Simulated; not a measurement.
# Cs3F6Se, r2SCAN: a self-consistent calculation at fixed positions

Program: an electronic-structure code (development build), plane waves with its own PAW datasets. The cell is a known structure type with other elements put in, then strained and with its atoms displaced. It was generated, and needn't be a real material.

## Input

Lengths are in Å, energies in eV and positions fractional. Keys for the starting density, mixing and convergence are left out.

```yaml
crystal:
  lattice:
    - [-0.088389, 4.972866, 4.944552]
    - [4.873401, -0.068113, 4.924276]
    - [4.81132, 4.89051, -0.006032]
  atoms:
    - { symbol: Cs, position: [0.240887, 0.216775, 0.261581] }
    - { symbol: Cs, position: [0.755151, 0.746604, 0.725417] }
    - { symbol: F, position: [0.785074, 0.205205, 0.228592] }
    - { symbol: F, position: [0.234429, 0.788563, 0.204194] }
    - { symbol: F, position: [0.211198, 0.778589, 0.782216] }
    - { symbol: F, position: [0.787486, 0.204376, 0.788783] }
    - { symbol: F, position: [0.204537, 0.221394, 0.776805] }
    - { symbol: F, position: [0.778654, 0.761267, 0.195453] }
    - { symbol: Se, position: [0.015304, 0.987656, 0.983177] }
    - { symbol: Cs, position: [0.474391, 0.510296, 0.539252] }
kpoints:
  mp_grid: { grid: [3, 3, 3], shift: [0.5, 0.5, 0.0] }
magnetization:
  spin_polarized: false
scf:
  occupations: { method: fermi_dirac, width: 0.0399 }
  lower_state_search: "off"
hamiltonian:
  pseudopotentials: { kind: paw }
  xc: r2scan
basis:
  ecutwfc: 500
```

## Result

- Free energy: -27398.6348 eV per cell, -2739.8635 eV per atom (its zero depends on the PAW datasets)
- Energy extrapolated to zero smearing: -27398.6067 eV per cell
- Valence electrons: 85
- k-points at the start of the run: 14
- Spin: not polarised

Electrons near each atom are the smooth valence density's integral over a sphere (radii in Å: Cs 1.40, F 0.96, Se 1.40). The spheres may overlap, only waves up to 11 Å⁻¹ are summed, and the values aren't ionic charges.

| Atom | Electrons |
|---|---|
| Cs 1 | 6.66 |
| Cs 2 | 6.67 |
| F 3 | 6.64 |
| F 4 | 6.66 |
| F 5 | 6.70 |
| F 6 | 6.66 |
| F 7 | 6.68 |
| F 8 | 6.66 |
| Se 9 | 14.64 |
| Cs 10 | 6.74 |

Long-wave Fourier components of the smooth valence density, as its integral over the cell times exp(-iG·r), in electrons:

| h k l | d, Å | Re | Im |
|---|---|---|---|
| 1 0 0 | 5.766 | 16.4 | -2.16 |
| 0 1 0 | 5.734 | 16.8 | 1.92 |
| 0 0 1 | 5.638 | 15.2 | 3.03 |
| 1 1 1 | 5.629 | 12.9 | 2.29 |
| 1 0 1 | 4.964 | 21.8 | 1.11 |
| 1 1 0 | 4.937 | 21.5 | -2.22 |
| 0 1 1 | 4.885 | 21.2 | 1.08 |
| 1 -1 0 | 3.536 | 13.7 | -0.53 |
| 2 1 1 | 3.505 | 12.9 | 0.12 |
| 0 1 -1 | 3.496 | 13.4 | 2.39 |
| 1 0 -1 | 3.482 | 12.8 | -2.10 |
| 1 2 1 | 3.463 | 12.2 | -0.56 |
| 1 1 2 | 3.430 | 11.5 | 5.57 |
| 2 0 1 | 3.017 | 7.05 | 0.04 |

This state isn't known to be the ground state.
